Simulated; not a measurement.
# Mn2KF6Nb, r2SCAN: a self-consistent calculation at fixed positions

Program: an electronic-structure code (development build), plane waves with its own PAW datasets. The cell is a known structure type with other elements put in, at an estimated volume. It was generated, and needn't be a real material.

## Input

Lengths are in Å, energies in eV and positions fractional. Keys for the starting density, mixing and convergence are left out.

```yaml
crystal:
  lattice:
    - [0.0, 3.914777, 3.914777]
    - [3.914777, 0.0, 3.914777]
    - [3.914777, 3.914777, 0.0]
  atoms:
    - { symbol: Mn, position: [0.25, 0.25, 0.25] }
    - { symbol: Mn, position: [0.75, 0.75, 0.75] }
    - { symbol: K, position: [0.5, 0.5, 0.5] }
    - { symbol: F, position: [0.78, 0.22, 0.22] }
    - { symbol: F, position: [0.22, 0.78, 0.22] }
    - { symbol: F, position: [0.22, 0.78, 0.78] }
    - { symbol: F, position: [0.78, 0.22, 0.78] }
    - { symbol: F, position: [0.22, 0.22, 0.78] }
    - { symbol: F, position: [0.78, 0.78, 0.22] }
    - { symbol: Nb, position: [0.0, 0.0, 0.0] }
kpoints:
  mp_grid: { grid: [4, 4, 4], shift: [0.0, 0.0, 0.0] }
magnetization:
  spin_polarized: false
scf:
  occupations: { method: fermi_dirac }
  lower_state_search: "off"
hamiltonian:
  pseudopotentials: { kind: paw }
  xc: r2scan
basis:
  ecutwfc: 500
```

## Result

- Free energy: -18757.3062 eV per cell, -1875.7306 eV per atom (its zero depends on the PAW datasets)
- Energy extrapolated to zero smearing: -18756.9257 eV per cell
- Valence electrons: 94
- k-points at the start of the run: 8
- Spin: not polarised

Electrons near each atom are the smooth valence density's integral over a sphere (radii in Å: Mn 1.40, K 1.40, F 0.96, Nb 1.40). The spheres may overlap, only waves up to 11 Å⁻¹ are summed, and the values aren't ionic charges.

| Atom | Electrons |
|---|---|
| Mn 1 | 13.95 |
| Mn 2 | 13.95 |
| K 3 | 8.39 |
| F 4 | 6.95 |
| F 5 | 6.95 |
| F 6 | 6.95 |
| F 7 | 6.95 |
| F 8 | 6.95 |
| F 9 | 6.95 |
| Nb 10 | 15.55 |

Long-wave Fourier components of the smooth valence density, as its integral over the cell times exp(-iG·r), in electrons:

| h k l | d, Å | Re | Im |
|---|---|---|---|
| 0 0 1 | 4.520 | 9.51 | 0.00 |
| 0 1 0 | 4.520 | 9.51 | 0.00 |
| 1 0 0 | 4.520 | 9.51 | 0.00 |
| 1 1 1 | 4.520 | 9.51 | 0.00 |
| 0 1 1 | 3.915 | 3.73 | 0.00 |
| 1 0 1 | 3.915 | 3.73 | 0.00 |
| 1 1 0 | 3.915 | 3.73 | 0.00 |
| 0 1 -1 | 2.768 | 21.9 | 0.00 |
| 1 0 -1 | 2.768 | 21.9 | 0.00 |
| 1 1 2 | 2.768 | 21.9 | 0.00 |
| 1 2 1 | 2.768 | 21.9 | 0.00 |
| 1 -1 0 | 2.768 | 21.9 | 0.00 |
| 2 1 1 | 2.768 | 21.9 | 0.00 |
| 0 1 2 | 2.361 | -0.39 | 0.00 |

This state isn't known to be the ground state.
